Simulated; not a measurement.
# Rb2CdSe2O6, PBE: a self-consistent calculation at fixed positions

Program: an electronic-structure code (development build), plane waves with its own PAW datasets. The cell is a known structure type with other elements put in, then strained and with its atoms displaced. It was generated, and needn't be a real material.

## Input

Lengths are in Å, energies in eV and positions fractional. Keys for the starting density, mixing and convergence are left out.

```yaml
crystal:
  lattice:
    - [5.862837, 0.038595, 0.032578]
    - [-2.897994, 4.990296, -0.002477]
    - [-2.881502, 1.66955, 6.87857]
  atoms:
    - { symbol: Rb, position: [0.802288, 0.182505, 0.40905] }
    - { symbol: Rb, position: [0.22698, 0.827265, 0.606139] }
    - { symbol: Cd, position: [0.044765, 0.99952, 0.042684] }
    - { symbol: Se, position: [0.604673, 0.356701, 0.897921] }
    - { symbol: Se, position: [0.379377, 0.624357, 0.111411] }
    - { symbol: O, position: [0.702774, 0.258953, 0.786635] }
    - { symbol: O, position: [0.701061, 0.695383, 0.75875] }
    - { symbol: O, position: [0.307275, 0.282417, 0.773189] }
    - { symbol: O, position: [0.292523, 0.751044, 0.244332] }
    - { symbol: O, position: [0.696902, 0.70928, 0.206353] }
    - { symbol: O, position: [0.254886, 0.259217, 0.243589] }
kpoints:
  mp_grid: { grid: [4, 4, 3], shift: [0.5, 0.0, 0.0] }
magnetization:
  spin_polarized: false
scf:
  occupations: { method: fermi_dirac }
  lower_state_search: "off"
hamiltonian:
  pseudopotentials: { kind: paw }
  xc: pbe
basis:
  ecutwfc: 420
```

## Result

- Free energy: -29128.5778 eV per cell, -2648.0525 eV per atom (its zero depends on the PAW datasets)
- Energy extrapolated to zero smearing: -29128.5778 eV per cell
- Valence electrons: 106
- k-points at the start of the run: 24
- Spin: not polarised

Electrons near each atom are the smooth valence density's integral over a sphere (radii in Å: Rb 1.40, Cd 1.40, Se 1.40, O 0.95). The spheres may overlap, only waves up to 11 Å⁻¹ are summed, and the values aren't ionic charges.

| Atom | Electrons |
|---|---|
| Rb 1 | 7.44 |
| Rb 2 | 7.46 |
| Cd 3 | 18.59 |
| Se 4 | 17.92 |
| Se 5 | 16.58 |
| O 6 | 5.91 |
| O 7 | 5.67 |
| O 8 | 5.89 |
| O 9 | 5.66 |
| O 10 | 5.83 |
| O 11 | 5.64 |

Long-wave Fourier components of the smooth valence density, as its integral over the cell times exp(-iG·r), in electrons:

| h k l | d, Å | Re | Im |
|---|---|---|---|
| 0 0 1 | 6.890 | 32.5 | -4.74 |
| 1 0 0 | 4.956 | -9.67 | -6.15 |
| 1 -1 -1 | 4.880 | 0.64 | -1.53 |
| 0 1 0 | 4.862 | -0.18 | -1.59 |
| 1 0 -1 | 4.543 | 11.9 | 3.29 |
| 1 -1 0 | 4.535 | 18.1 | -4.98 |
| 0 1 1 | 4.517 | 13.2 | -5.45 |
| 1 0 1 | 3.649 | -18.1 | -8.84 |
| 1 -1 -2 | 3.592 | -15.6 | 6.13 |
| 0 1 -1 | 3.587 | -17.0 | 3.07 |
| 0 0 2 | 3.445 | -6.73 | -7.21 |
| 1 -1 1 | 3.205 | 40.1 | -8.85 |
| 0 1 2 | 3.197 | 42.5 | -7.79 |
| 1 0 -2 | 3.189 | 38.8 | 6.05 |

This state isn't known to be the ground state.
